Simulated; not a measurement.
# Sb2Cl10, RPBE: a self-consistent calculation at fixed positions

Program: an electronic-structure code (development build), plane waves with its own PAW datasets. The cell is strained, with displaced atoms. It was generated, and needn't be a real material. It carries a charge of -1 e.

## Input

Lengths are in Å, energies in eV and positions fractional. Keys for the starting density, mixing and convergence are left out.

```yaml
crystal:
  lattice:
    - [7.372821, -0.02018, 0.00791]
    - [-3.703887, 6.402378, 0.012943]
    - [0.008471, 0.020896, 7.936368]
  atoms:
    - { symbol: Sb, position: [0.683144, 0.323217, 0.746819] }
    - { symbol: Sb, position: [0.35243, 0.63901, 0.275503] }
    - { symbol: Cl, position: [0.88372, 0.716687, 0.769286] }
    - { symbol: Cl, position: [0.157303, 0.836703, 0.243203] }
    - { symbol: Cl, position: [0.329834, 0.161212, 0.756904] }
    - { symbol: Cl, position: [0.194662, 0.335518, 0.267322] }
    - { symbol: Cl, position: [0.880734, 0.186654, 0.756149] }
    - { symbol: Cl, position: [0.673356, 0.813936, 0.251448] }
    - { symbol: Cl, position: [0.678274, 0.334847, 0.436357] }
    - { symbol: Cl, position: [0.337113, 0.665066, 0.948021] }
    - { symbol: Cl, position: [0.663085, 0.32383, 0.064736] }
    - { symbol: Cl, position: [0.30821, 0.650667, 0.537364] }
kpoints:
  mp_grid: { grid: [3, 3, 3], shift: [0.0, 0.0, 0.0] }
magnetization:
  spin_polarized: false
scf:
  occupations: { method: fermi_dirac }
  lower_state_search: "off"
hamiltonian:
  pseudopotentials: { kind: paw }
  xc: rpbe
total_charge: -1
basis:
  ecutwfc: 420
```

## Result

- Free energy: -23819.5892 eV per cell, -1984.9658 eV per atom (its zero depends on the PAW datasets)
- Energy extrapolated to zero smearing: -23819.5389 eV per cell
- Valence electrons: 101
- k-points at the start of the run: 14
- Spin: not polarised

Electrons near each atom are the smooth valence density's integral over a sphere (radii in Å: Sb 1.40, Cl 1.28). The spheres may overlap, only waves up to 11 Å⁻¹ are summed, and the values aren't ionic charges.

| Atom | Electrons |
|---|---|
| Sb 1 | 13.34 |
| Sb 2 | 14.16 |
| Cl 3 | 6.19 |
| Cl 4 | 6.19 |
| Cl 5 | 6.30 |
| Cl 6 | 6.62 |
| Cl 7 | 6.37 |
| Cl 8 | 6.45 |
| Cl 9 | 6.23 |
| Cl 10 | 6.21 |
| Cl 11 | 6.23 |
| Cl 12 | 6.43 |

Long-wave Fourier components of the smooth valence density, as the integral over the cell of the density times exp(-iG·r), in electrons:

| h k l | d, Å | Re | Im |
|---|---|---|---|
| 0 0 1 | 7.936 | -1.59 | -1.15 |
| 1 -1 0 | 6.402 | -15.1 | 1.44 |
| 0 1 0 | 6.392 | -19.7 | -1.28 |
| 1 0 0 | 6.372 | -15.4 | -1.19 |
| 0 1 1 | 4.991 | 24.9 | 4.06 |
| 1 -1 -1 | 4.985 | -20.9 | 2.03 |
| 1 -1 1 | 4.981 | 22.7 | -7.58 |
| 1 0 1 | 4.979 | -20.6 | 8.16 |
| 0 1 -1 | 4.965 | -19.9 | -4.53 |
| 1 0 -1 | 4.958 | 21.3 | -3.77 |
| 0 0 2 | 3.968 | -33.3 | 6.26 |
| 1 -2 0 | 3.698 | 27.7 | -10.5 |
| 2 -1 0 | 3.686 | 27.6 | -7.43 |
| 1 1 0 | 3.681 | 29.3 | 2.48 |

This state isn't known to be the ground state.
